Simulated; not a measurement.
# Mn2In4S8, r2SCAN: a self-consistent calculation at fixed positions

Program: an electronic-structure code (development build), plane waves with its own PAW datasets. The cell is strained, with displaced atoms. It was generated, and needn't be a real material.

## Input

Lengths are in Å, energies in eV and positions fractional. Keys for the starting density, mixing and convergence are left out.

```yaml
crystal:
  lattice:
    - [0.040153, 5.477549, 5.434006]
    - [5.42388, 0.010957, 5.463202]
    - [5.395372, 5.478238, 0.039465]
  atoms:
    - { symbol: Mn, position: [0.013628, 0.013392, 0.980812] }
    - { symbol: Mn, position: [0.230259, 0.268533, 0.249883] }
    - { symbol: In, position: [0.627038, 0.63012, 0.629932] }
    - { symbol: In, position: [0.123201, 0.629048, 0.621444] }
    - { symbol: In, position: [0.617297, 0.641718, 0.12131] }
    - { symbol: In, position: [0.616647, 0.115079, 0.633826] }
    - { symbol: S, position: [0.37113, 0.38375, 0.384732] }
    - { symbol: S, position: [0.399959, 0.8708, 0.861863] }
    - { symbol: S, position: [0.370876, 0.394116, 0.837737] }
    - { symbol: S, position: [0.859825, 0.40332, 0.852151] }
    - { symbol: S, position: [0.833555, 0.389208, 0.391411] }
    - { symbol: S, position: [0.847743, 0.872082, 0.874084] }
    - { symbol: S, position: [0.382628, 0.835931, 0.403317] }
    - { symbol: S, position: [0.858839, 0.857441, 0.406007] }
kpoints:
  mp_grid: { grid: [3, 3, 3], shift: [0.0, 0.0, 0.5] }
magnetization:
  spin_polarized: false
scf:
  occupations: { method: fermi_dirac, width: 0.0179 }
  lower_state_search: "off"
hamiltonian:
  pseudopotentials: { kind: paw }
  xc: r2scan
basis:
  ecutwfc: 500
```

## Result

- Free energy: -37504.8732 eV per cell, -2678.9195 eV per atom (its zero depends on the PAW datasets)
- Energy extrapolated to zero smearing: -37504.8683 eV per cell
- Valence electrons: 130
- k-points at the start of the run: 14
- Spin: not polarised

Electrons near each atom are the smooth valence density's integral over a sphere (radii in Å: Mn 1.40, In 1.40, S 1.32). The spheres may overlap, only waves up to 11 Å⁻¹ are summed, and the values aren't ionic charges.

| Atom | Electrons |
|---|---|
| Mn 1 | 13.96 |
| Mn 2 | 13.91 |
| In 3 | 11.50 |
| In 4 | 11.42 |
| In 5 | 11.38 |
| In 6 | 11.41 |
| S 7 | 5.32 |
| S 8 | 5.44 |
| S 9 | 5.35 |
| S 10 | 5.38 |
| S 11 | 5.34 |
| S 12 | 5.36 |
| S 13 | 5.36 |
| S 14 | 5.37 |

Long-wave Fourier components of the smooth valence density, as the integral over the cell of the density times exp(-iG·r), in electrons:

| h k l | d, Å | Re | Im |
|---|---|---|---|
| 1 1 1 | 6.305 | -3.10 | -5.51 |
| 0 1 0 | 6.288 | -5.03 | 5.83 |
| 0 0 1 | 6.244 | -5.13 | 7.98 |
| 1 0 0 | 6.243 | -4.02 | 3.14 |
| 1 0 1 | 5.472 | -1.07 | -1.25 |
| 1 1 0 | 5.428 | -2.88 | -2.30 |
| 0 1 1 | 5.389 | 1.29 | 1.88 |
| 2 1 1 | 3.858 | 23.5 | 1.78 |
| 0 1 -1 | 3.850 | 24.0 | -4.32 |
| 1 2 1 | 3.849 | 23.4 | -4.70 |
| 1 1 2 | 3.844 | 23.6 | 1.59 |
| 1 -1 0 | 3.836 | 23.3 | 4.91 |
| 1 0 -1 | 3.800 | 23.3 | 0.55 |
| 2 1 2 | 3.300 | 21.4 | -21.3 |

This state isn't known to be the ground state. Spin polarisation was switched off, and a magnetic state may lie much lower.
